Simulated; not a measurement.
# Zn2Fe4S8, a composed functional: a self-consistent calculation at fixed positions

Program: an electronic-structure code (development build), plane waves with its own PAW datasets. The cell is a known structure type with other elements put in, at an estimated volume. It was generated, and needn't be a real material.

## Input

Lengths are in Å, energies in eV and positions fractional. Keys for the starting density, mixing and convergence are left out.

```yaml
crystal:
  lattice:
    - [0.0, 5.097997, 5.097997]
    - [5.097997, 0.0, 5.097997]
    - [5.097997, 5.097997, 0.0]
  atoms:
    - { symbol: Zn, position: [0.0, 0.0, 0.0] }
    - { symbol: Zn, position: [0.25, 0.25, 0.25] }
    - { symbol: Fe, position: [0.625, 0.625, 0.625] }
    - { symbol: Fe, position: [0.125, 0.625, 0.625] }
    - { symbol: Fe, position: [0.625, 0.625, 0.125] }
    - { symbol: Fe, position: [0.625, 0.125, 0.625] }
    - { symbol: S, position: [0.375, 0.375, 0.375] }
    - { symbol: S, position: [0.375, 0.875, 0.875] }
    - { symbol: S, position: [0.375, 0.375, 0.875] }
    - { symbol: S, position: [0.875, 0.375, 0.875] }
    - { symbol: S, position: [0.875, 0.375, 0.375] }
    - { symbol: S, position: [0.875, 0.875, 0.875] }
    - { symbol: S, position: [0.375, 0.875, 0.375] }
    - { symbol: S, position: [0.875, 0.875, 0.375] }
kpoints:
  mp_grid: { grid: [3, 3, 3], shift: [0.0, 0.0, 0.0] }
magnetization:
  spin_polarized: false
scf:
  occupations: { method: fermi_dirac }
  lower_state_search: "off"
hamiltonian:
  pseudopotentials: { kind: paw }
  xc: { exchange: r2scan, correlation: pbesol }
basis:
  ecutwfc: 500
```

## Result

- Free energy: -31890.7048 eV per cell, -2277.9075 eV per atom (its zero depends on the PAW datasets)
- Energy extrapolated to zero smearing: -31890.3786 eV per cell
- Valence electrons: 136
- k-points at the start of the run: 4
- Spin: not polarised

Electrons near each atom are the smooth valence density's integral over a sphere (radii in Å: Zn 1.40, Fe 1.40, S 1.32). The spheres may overlap, only waves up to 11 Å⁻¹ are summed, and the values aren't ionic charges.

| Atom | Electrons |
|---|---|
| Zn 1 | 11.87 |
| Zn 2 | 11.87 |
| Fe 3 | 15.20 |
| Fe 4 | 15.20 |
| Fe 5 | 15.20 |
| Fe 6 | 15.20 |
| S 7 | 5.33 |
| S 8 | 5.33 |
| S 9 | 5.33 |
| S 10 | 5.33 |
| S 11 | 5.33 |
| S 12 | 5.33 |
| S 13 | 5.33 |
| S 14 | 5.33 |

Long-wave Fourier components of the smooth valence density, as its integral over the cell times exp(-iG·r), in electrons:

| h k l | d, Å | Re | Im |
|---|---|---|---|
| 0 0 1 | 5.887 | -9.70 | 9.70 |
| 0 1 0 | 5.887 | -9.70 | 9.70 |
| 1 0 0 | 5.887 | -9.70 | 9.70 |
| 1 1 1 | 5.887 | -9.70 | -9.70 |
| 1 2 1 | 3.605 | 18.2 | 0.00 |
| 2 1 1 | 3.605 | 18.2 | 0.00 |
| 0 1 -1 | 3.605 | 18.2 | 0.00 |
| 1 0 -1 | 3.605 | 18.2 | 0.00 |
| 1 1 2 | 3.605 | 18.2 | 0.00 |
| 1 -1 0 | 3.605 | 18.2 | 0.00 |
| 0 1 2 | 3.074 | 24.8 | 24.8 |
| 0 2 1 | 3.074 | 24.8 | 24.8 |
| 1 0 2 | 3.074 | 24.8 | 24.8 |
| 1 1 -1 | 3.074 | 24.8 | -24.8 |

This state isn't known to be the ground state.
